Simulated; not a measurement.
# Co, HSE06: a self-consistent calculation at fixed positions

Program: an electronic-structure code (development build), plane waves with its own PAW datasets. The system is an isolated atom, molecule or cluster in a periodic box.

## Input

Lengths are in Å, energies in eV and positions fractional. Keys for the starting density, mixing and convergence are left out.

```yaml
crystal:
  lattice:
    - [7.236181, 0.0, 0.0]
    - [0.0, 7.236181, 0.0]
    - [0.0, 0.0, 7.236181]
  atoms:
    - { symbol: Co, position: [0.5, 0.5, 0.5], spin: 3.0 }
kpoints:
  mp_grid: { grid: [1, 1, 1], shift: [0, 0, 0] }
magnetization:
  spin_polarized: true
scf:
  occupations: { method: fermi_dirac, width: 0.0635 }
hamiltonian:
  pseudopotentials: { kind: paw }
  xc: hse06
basis:
  ecutwfc: 420
```

## Result

- Free energy: -5121.0421 eV per cell, -5121.0421 eV per atom (its zero depends on the PAW datasets)
- Energy extrapolated to zero smearing: -5121.0421 eV per cell
- Valence electrons: 17
- k-points at the start of the run: 1
- Spin: collinear
- Total spin moment of the cell: about 3.0 μB

Electrons near each atom are the smooth valence density's integral over a sphere (radii in Å: Co 1.39). The spheres may overlap, only waves up to 11 Å⁻¹ are summed, and the values aren't ionic charges. The spin moments are the program's own, from other spheres that don't overlap.

| Atom | Electrons | Spin moment, μB |
|---|---|---|
| Co 1 | 15.51 | 3.01 |

Long-wave Fourier components of the smooth valence density, as its integral over the cell times exp(-iG·r), in electrons:

| h k l | d, Å | Re | Im |
|---|---|---|---|
| 0 0 1 | 7.236 | -15.8 | 0.00 |
| 0 1 0 | 7.236 | -15.8 | 0.00 |
| 1 0 0 | 7.236 | -15.8 | 0.00 |
| 0 1 1 | 5.117 | 14.9 | 0.00 |
| 0 1 -1 | 5.117 | 14.9 | 0.00 |
| 1 0 1 | 5.117 | 14.9 | 0.00 |
| 1 0 -1 | 5.117 | 14.9 | 0.00 |
| 1 1 0 | 5.117 | 14.9 | 0.00 |
| 1 -1 0 | 5.117 | 14.9 | 0.00 |
| 1 1 1 | 4.178 | -14.1 | 0.00 |
| 1 1 -1 | 4.178 | -14.1 | 0.00 |
| 1 -1 1 | 4.178 | -14.1 | 0.00 |
| 1 -1 -1 | 4.178 | -14.1 | 0.00 |
| 0 0 2 | 3.618 | 13.4 | 0.00 |

This state isn't known to be the ground state.
